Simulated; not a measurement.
# LaO3Fe, HSE06: a self-consistent calculation at fixed positions

Program: an electronic-structure code (development build), plane waves with its own PAW datasets. The cell is a known structure type with other elements put in, at an estimated volume. It was generated, and needn't be a real material.

## Input

Lengths are in Å, energies in eV and positions fractional. Keys for the starting density, mixing and convergence are left out.

```yaml
crystal:
  lattice:
    - [3.781985, 0.0, 0.0]
    - [0.0, 3.781985, 0.0]
    - [0.0, 0.0, 3.781985]
  atoms:
    - { symbol: La, position: [0.5, 0.5, 0.5] }
    - { symbol: O, position: [0.5, 0.0, 0.0] }
    - { symbol: O, position: [0.0, 0.5, 0.0] }
    - { symbol: O, position: [0.0, 0.0, 0.5] }
    - { symbol: Fe, position: [0.0, 0.0, 0.0], spin: 4.0 }
kpoints:
  mp_grid: { grid: [5, 5, 5], shift: [0, 0, 0] }
magnetization:
  spin_polarized: true
scf:
  occupations: { method: gaussian, width: 0.196 }
hamiltonian:
  pseudopotentials: { kind: paw }
  xc: hse06
basis:
  ecutwfc: 420
```

## Result

- Free energy: -12440.1002 eV per cell, -2488.0200 eV per atom (its zero depends on the PAW datasets)
- Energy extrapolated to zero smearing: -12440.1002 eV per cell
- Valence electrons: 45
- k-points at the start of the run: 10
- Spin: collinear
- Total spin moment of the cell: about 5.0 μB

Electrons near each atom are the smooth valence density's integral over a sphere (radii in Å: La 1.40, O 0.95, Fe 1.40). The spheres may overlap, only waves up to 11 Å⁻¹ are summed, and the values aren't ionic charges. The spin moments are the program's own, from other spheres that don't overlap.

| Atom | Electrons | Spin moment, μB |
|---|---|---|
| La 1 | 8.11 | 0.00 |
| O 2 | 5.85 | 0.22 |
| O 3 | 5.85 | 0.22 |
| O 4 | 5.85 | 0.22 |
| Fe 5 | 17.05 | 3.95 |

Long-wave Fourier components of the smooth valence density, as its integral over the cell times exp(-iG·r), in electrons:

| h k l | d, Å | Re | Im |
|---|---|---|---|
| 0 0 1 | 3.782 | 12.1 | 0.00 |
| 0 1 0 | 3.782 | 12.1 | 0.00 |
| 1 0 0 | 3.782 | 12.1 | 0.00 |
| 0 1 1 | 2.674 | 9.44 | 0.00 |
| 0 1 -1 | 2.674 | 9.44 | 0.00 |
| 1 0 1 | 2.674 | 9.44 | 0.00 |
| 1 0 -1 | 2.674 | 9.44 | 0.00 |
| 1 1 0 | 2.674 | 9.44 | 0.00 |
| 1 -1 0 | 2.674 | 9.44 | 0.00 |
| 1 1 1 | 2.183 | -3.27 | 0.00 |
| 1 1 -1 | 2.183 | -3.27 | 0.00 |
| 1 -1 1 | 2.183 | -3.27 | 0.00 |
| 1 -1 -1 | 2.183 | -3.27 | 0.00 |
| 0 0 2 | 1.891 | 17.4 | 0.00 |

This state isn't known to be the ground state. A hybrid can settle in a wrong state on a partly filled d or f shell, so these values are doubtful.
